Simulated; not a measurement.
# Br4Cu4Se4Hg4, PBE: a self-consistent calculation at fixed positions

Program: an electronic-structure code (development build), plane waves with its own PAW datasets. The cell is a slab in vacuum. It was generated, and needn't be a real material.

## Input

Lengths are in Å, energies in eV and positions fractional. Keys for the starting density, mixing and convergence are left out.

```yaml
crystal:
  lattice:
    - [9.291972, 0.0, 0.0]
    - [0.228001, 10.116011, 0.0]
    - [0.0, 0.0, 18.87817463]
  atoms:
    - { symbol: Br, position: [0.433375, 0.252904, 0.55125431] }
    - { symbol: Br, position: [0.550365, 0.782939, 0.55255043] }
    - { symbol: Cu, position: [0.216, 0.095139, 0.56368044] }
    - { symbol: Cu, position: [0.183555, 0.403994, 0.55369525] }
    - { symbol: Cu, position: [0.760546, 0.589472, 0.57179755] }
    - { symbol: Cu, position: [0.776355, 0.911729, 0.55378381] }
    - { symbol: Br, position: [0.026057, 0.241616, 0.5515984] }
    - { symbol: Br, position: [0.933156, 0.716417, 0.55463067] }
    - { symbol: Se, position: [0.751124, 0.007661, 0.4421747] }
    - { symbol: Se, position: [0.749156, 0.477843, 0.44038043] }
    - { symbol: Se, position: [0.220446, 0.516385, 0.4310779] }
    - { symbol: Se, position: [0.239888, 0.979792, 0.42827626] }
    - { symbol: Hg, position: [0.756492, 0.2456, 0.44793112] }
    - { symbol: Hg, position: [0.194662, 0.754198, 0.43623101] }
    - { symbol: Hg, position: [0.489627, 0.001289, 0.44050497] }
    - { symbol: Hg, position: [0.515793, 0.499225, 0.42820246] }
kpoints:
  mp_grid: { grid: [2, 2, 1], shift: [0.0, 0.5, 0.0] }
magnetization:
  spin_polarized: false
scf:
  occupations: { method: fermi_dirac }
hamiltonian:
  pseudopotentials: { kind: paw }
  xc: pbe
basis:
  ecutwfc: 420
efield:
  axis: 3
  dipole_correction: true
```

## Result

- Free energy: -114762.4528 eV per cell, -7172.6533 eV per atom (its zero depends on the PAW datasets)
- Energy extrapolated to zero smearing: -114762.4506 eV per cell
- Valence electrons: 248
- k-points at the start of the run: 2
- Spin: not polarised

Electrons near each atom are the smooth valence density's integral over a sphere (radii in Å: Br 1.40, Cu 1.40, Se 1.40, Hg 1.40). The spheres may overlap, only waves up to 11 Å⁻¹ are summed, and the values aren't ionic charges.

| Atom | Electrons |
|---|---|
| Br 1 | 6.04 |
| Br 2 | 6.08 |
| Cu 3 | 18.25 |
| Cu 4 | 18.34 |
| Cu 5 | 18.46 |
| Cu 6 | 18.40 |
| Br 7 | 6.22 |
| Br 8 | 6.31 |
| Se 9 | 15.19 |
| Se 10 | 15.41 |
| Se 11 | 14.99 |
| Se 12 | 15.23 |
| Hg 13 | 18.71 |
| Hg 14 | 18.71 |
| Hg 15 | 18.70 |
| Hg 16 | 18.72 |

Long-wave Fourier components of the smooth valence density, as the integral over the cell of the density times exp(-iG·r), in electrons:

| h k l | d, Å | Re | Im |
|---|---|---|---|
| 0 0 1 | 18.878 | -227 | -17.8 |
| 0 1 0 | 10.116 | 1.49 | -1.16 |
| 0 0 2 | 9.439 | 169 | 30.6 |
| 1 0 0 | 9.290 | -10.8 | 4.61 |
| 0 1 1 | 8.916 | -0.67 | 2.14 |
| 0 1 -1 | 8.916 | -3.80 | 1.71 |
| 1 0 1 | 8.335 | 5.17 | 10.9 |
| 1 0 -1 | 8.335 | 13.6 | -21.2 |
| 1 1 0 | 6.920 | -9.29 | -2.81 |
| 0 1 2 | 6.901 | 1.49 | -4.11 |
| 0 1 -2 | 6.901 | 6.74 | -3.62 |
| 1 -1 0 | 6.767 | -0.21 | -5.39 |
| 1 0 2 | 6.621 | 0.57 | -22.1 |
| 1 0 -2 | 6.621 | -11.9 | 35.0 |

This state isn't known to be the ground state.
